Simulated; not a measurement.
# Ce2As2, r2SCAN: a self-consistent calculation at fixed positions

Program: an electronic-structure code (development build), plane waves with its own PAW datasets. The cell is a known structure type with other elements put in, at an estimated volume. It was generated, and needn't be a real material.

## Input

Lengths are in Å, energies in eV and positions fractional. Keys for the starting density, mixing and convergence are left out.

```yaml
crystal:
  lattice:
    - [6.05177999, 3.02588999, 3.02588999]
    - [3.02588999, 6.05177999, 3.02588999]
    - [3.02588999, 3.02588999, 6.05177999]
  atoms:
    - { symbol: Ce, position: [0.0, 0.0, 0.0], spin: 1.0 }
    - { symbol: Ce, position: [0.5, 0.5, 0.5], spin: -1.0 }
    - { symbol: As, position: [0.25, 0.25, 0.25] }
    - { symbol: As, position: [0.75, 0.75, 0.75] }
kpoints:
  mp_grid: { grid: [5, 5, 5], shift: [0.0, 0.0, 0.0] }
magnetization:
  spin_polarized: true
scf:
  occupations: { method: fermi_dirac }
hamiltonian:
  pseudopotentials: { kind: paw }
  xc: r2scan
basis:
  ecutwfc: 500
```

## Result

- Free energy: -22915.6196 eV per cell, -5728.9049 eV per atom (its zero depends on the PAW datasets)
- Energy extrapolated to zero smearing: -22915.5747 eV per cell
- Valence electrons: 54
- k-points at the start of the run: 19
- Spin: collinear
- Total spin moment of the cell: about 0.0 μB

Electrons near each atom are the smooth valence density's integral over a sphere (radii in Å: Ce 1.40, As 1.40). The spheres may overlap, only waves up to 11 Å⁻¹ are summed, and the values aren't ionic charges. The spin moments are the program's own, from other spheres that don't overlap.

| Atom | Electrons | Spin moment, μB |
|---|---|---|
| Ce 1 | 9.27 | 0.91 |
| Ce 2 | 9.27 | -0.91 |
| As 3 | 14.26 | 0.00 |
| As 4 | 14.26 | 0.00 |

Long-wave Fourier components of the smooth valence density, as its integral over the cell times exp(-iG·r), in electrons:

| h k l | d, Å | Re | Im |
|---|---|---|---|
| 1 0 1 | 3.494 | -10.9 | 0.00 |
| 1 1 0 | 3.494 | -10.9 | 0.00 |
| 0 1 1 | 3.494 | -10.9 | 0.00 |
| 2 2 2 | 3.494 | -10.9 | 0.00 |
| 1 2 1 | 3.026 | 29.6 | 0.00 |
| 2 1 1 | 3.026 | 29.6 | 0.00 |
| 1 1 2 | 3.026 | 29.6 | 0.00 |
| 0 1 -1 | 2.140 | 19.3 | 0.00 |
| 1 0 -1 | 2.140 | 19.3 | 0.00 |
| 1 -1 0 | 2.140 | 19.3 | 0.00 |
| 2 3 3 | 2.140 | 19.3 | 0.00 |
| 3 2 3 | 2.140 | 19.3 | 0.00 |
| 3 3 2 | 2.140 | 19.3 | 0.00 |
| 0 0 2 | 1.825 | -10.9 | 0.00 |

This state isn't known to be the ground state. An open f shell has many self-consistent states, and a run often ends in a higher one.
